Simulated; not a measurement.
# O8Zn4Eu4, BLYP: a self-consistent calculation at fixed positions

Program: an electronic-structure code (development build), plane waves with its own PAW datasets. The cell is a known structure type with other elements put in, then strained and with its atoms displaced. It was generated, and needn't be a real material.

## Input

Lengths are in Å, energies in eV and positions fractional. Keys for the starting density, mixing and convergence are left out.

```yaml
crystal:
  lattice:
    - [3.389377, 0.090942, 0.00218]
    - [0.158538, 5.795672, -0.000652]
    - [0.0074, -0.00127, 11.619713]
  atoms:
    - { symbol: O, position: [0.25512, 0.243093, 0.464915] }
    - { symbol: O, position: [0.75098, 0.257225, 0.960886] }
    - { symbol: O, position: [0.763128, 0.759007, 0.539867] }
    - { symbol: O, position: [0.238211, 0.749243, 0.034211] }
    - { symbol: Zn, position: [0.246599, 0.799073, 0.63308] }
    - { symbol: Zn, position: [0.726585, 0.705161, 0.130583] }
    - { symbol: Zn, position: [0.736154, 0.205511, 0.370082] }
    - { symbol: Zn, position: [0.253963, 0.293939, 0.867392] }
    - { symbol: O, position: [0.231274, 0.050659, 0.747076] }
    - { symbol: O, position: [0.762071, 0.442965, 0.243648] }
    - { symbol: O, position: [0.754794, 0.950387, 0.255265] }
    - { symbol: O, position: [0.249421, 0.55144, 0.756003] }
    - { symbol: Eu, position: [0.256475, 0.189541, 0.129951] }
    - { symbol: Eu, position: [0.757873, 0.312108, 0.633669] }
    - { symbol: Eu, position: [0.75183, 0.810064, 0.867521] }
    - { symbol: Eu, position: [0.25999, 0.679874, 0.367615] }
kpoints:
  mp_grid: { grid: [5, 3, 2], shift: [0.5, 0.0, 0.5] }
magnetization:
  spin_polarized: false
scf:
  occupations: { method: fermi_dirac }
  lower_state_search: "off"
hamiltonian:
  pseudopotentials: { kind: paw }
  xc: blyp
basis:
  ecutwfc: 420
```

## Result

- Free energy: -53006.5834 eV per cell, -3312.9115 eV per atom (its zero depends on the PAW datasets)
- Energy extrapolated to zero smearing: -53005.7823 eV per cell
- Valence electrons: 164
- k-points at the start of the run: 15
- Spin: not polarised

Electrons near each atom are the smooth valence density's integral over a sphere (radii in Å: O 0.95, Zn 1.40, Eu 1.40). The spheres may overlap, only waves up to 11 Å⁻¹ are summed, and the values aren't ionic charges.

| Atom | Electrons |
|---|---|
| O 1 | 5.62 |
| O 2 | 5.63 |
| O 3 | 5.62 |
| O 4 | 5.62 |
| Zn 5 | 11.75 |
| Zn 6 | 11.66 |
| Zn 7 | 11.73 |
| Zn 8 | 11.79 |
| O 9 | 5.70 |
| O 10 | 5.68 |
| O 11 | 5.67 |
| O 12 | 5.69 |
| Eu 13 | 14.78 |
| Eu 14 | 14.79 |
| Eu 15 | 14.79 |
| Eu 16 | 14.78 |

Long-wave Fourier components of the smooth valence density, as its integral over the cell times exp(-iG·r), in electrons:

| h k l | d, Å | Re | Im |
|---|---|---|---|
| 0 0 1 | 11.620 | 0.43 | 0.87 |
| 0 0 2 | 5.810 | -10.9 | 0.15 |
| 0 1 0 | 5.789 | -0.26 | -0.58 |
| 0 1 -1 | 5.182 | 5.05 | -0.31 |
| 0 1 1 | 5.181 | 4.37 | 0.92 |
| 0 1 -2 | 4.101 | -0.94 | 0.71 |
| 0 1 2 | 4.100 | 1.71 | -0.85 |
| 0 0 3 | 3.873 | 0.16 | -0.69 |
| 1 0 0 | 3.386 | -0.86 | -0.07 |
| 1 0 1 | 3.252 | 9.08 | 2.67 |
| 1 0 -1 | 3.249 | -10.3 | -3.05 |
| 0 1 -3 | 3.220 | -3.26 | 0.18 |
| 0 1 3 | 3.219 | -4.39 | 0.84 |
| 1 1 0 | 2.994 | 0.46 | 0.08 |

A later search on this cell and these settings reached a state 1.4 meV per atom lower, so the state above isn't the ground state.
